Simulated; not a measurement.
# Mo4Cl4, PBE: a self-consistent calculation at fixed positions

Program: an electronic-structure code (development build), plane waves with its own PAW datasets. The cell is a crystal's, with a point defect. It was generated, and needn't be a real material.

## Input

Lengths are in Å, energies in eV and positions fractional. Keys for the starting density, mixing and convergence are left out.

```yaml
crystal:
  lattice:
    - [-2.986287, -0.011408, 2.969467]
    - [2.893885, -5.718573, 2.899882]
    - [2.799718, 5.60159, 2.760082]
  atoms:
    - { symbol: Mo, position: [0.986872, 0.012161, 0.98279] }
    - { symbol: Cl, position: [0.019843, 0.515881, 0.520998] }
    - { symbol: Mo, position: [0.488373, 0.99934, 0.500281] }
    - { symbol: Mo, position: [0.499882, 0.495976, 0.989785] }
    - { symbol: Cl, position: [0.003647, 0.245152, 0.750628] }
    - { symbol: Cl, position: [0.987427, 0.757102, 0.234731] }
    - { symbol: Cl, position: [0.532325, 0.245498, 0.264769] }
    - { symbol: Mo, position: [0.507507, 0.742253, 0.746172] }
kpoints:
  mp_grid: { grid: [4, 3, 3], shift: [0.0, 0.5, 0.5] }
magnetization:
  spin_polarized: true
scf:
  occupations: { method: methfessel_paxton, width: 0.2613 }
hamiltonian:
  pseudopotentials: { kind: paw }
  xc: pbe
basis:
  ecutwfc: 420
```

## Result

- Free energy: -24134.6827 eV per cell, -3016.8353 eV per atom (its zero depends on the PAW datasets)
- Energy extrapolated to zero smearing: -24134.6806 eV per cell
- Valence electrons: 84
- k-points at the start of the run: 19
- Spin: collinear
- Total spin moment of the cell: about 8.2 μB

Electrons near each atom are the smooth valence density's integral over a sphere (radii in Å: Mo 1.40, Cl 1.28). The spheres may overlap, only waves up to 11 Å⁻¹ are summed, and the values aren't ionic charges. The spin moments are the program's own, from other spheres that don't overlap.

| Atom | Electrons | Spin moment, μB |
|---|---|---|
| Mo 1 | 12.20 | 2.09 |
| Cl 2 | 6.19 | 0.00 |
| Mo 3 | 12.18 | 2.98 |
| Mo 4 | 12.19 | 2.98 |
| Cl 5 | 6.19 | 0.02 |
| Cl 6 | 6.15 | 0.02 |
| Cl 7 | 6.18 | 0.06 |
| Mo 8 | 12.30 | -1.85 |

Long-wave Fourier components of the smooth valence density, as its integral over the cell times exp(-iG·r), in electrons:

| h k l | d, Å | Re | Im |
|---|---|---|---|
| 0 1 0 | 6.638 | 6.12 | 5.65 |
| 0 0 1 | 6.458 | 5.73 | 9.10 |
| 0 1 -1 | 5.658 | 0.28 | 0.03 |
| 1 0 0 | 4.211 | -10.3 | 1.22 |
| 0 1 1 | 4.013 | -10.2 | -1.40 |
| 1 -1 0 | 3.559 | 5.00 | 5.44 |
| 1 1 0 | 3.554 | 5.23 | -4.12 |
| 1 0 -1 | 3.541 | 4.61 | 5.69 |
| 1 0 1 | 3.515 | 6.25 | -1.94 |
| 0 2 -1 | 3.453 | 3.37 | 2.25 |
| 1 1 -1 | 3.388 | 9.12 | -0.21 |
| 0 1 -2 | 3.376 | 2.37 | -6.57 |
| 1 -1 1 | 3.369 | 9.12 | 3.85 |
| 0 2 0 | 3.319 | 8.97 | -2.28 |

This state isn't known to be the ground state.
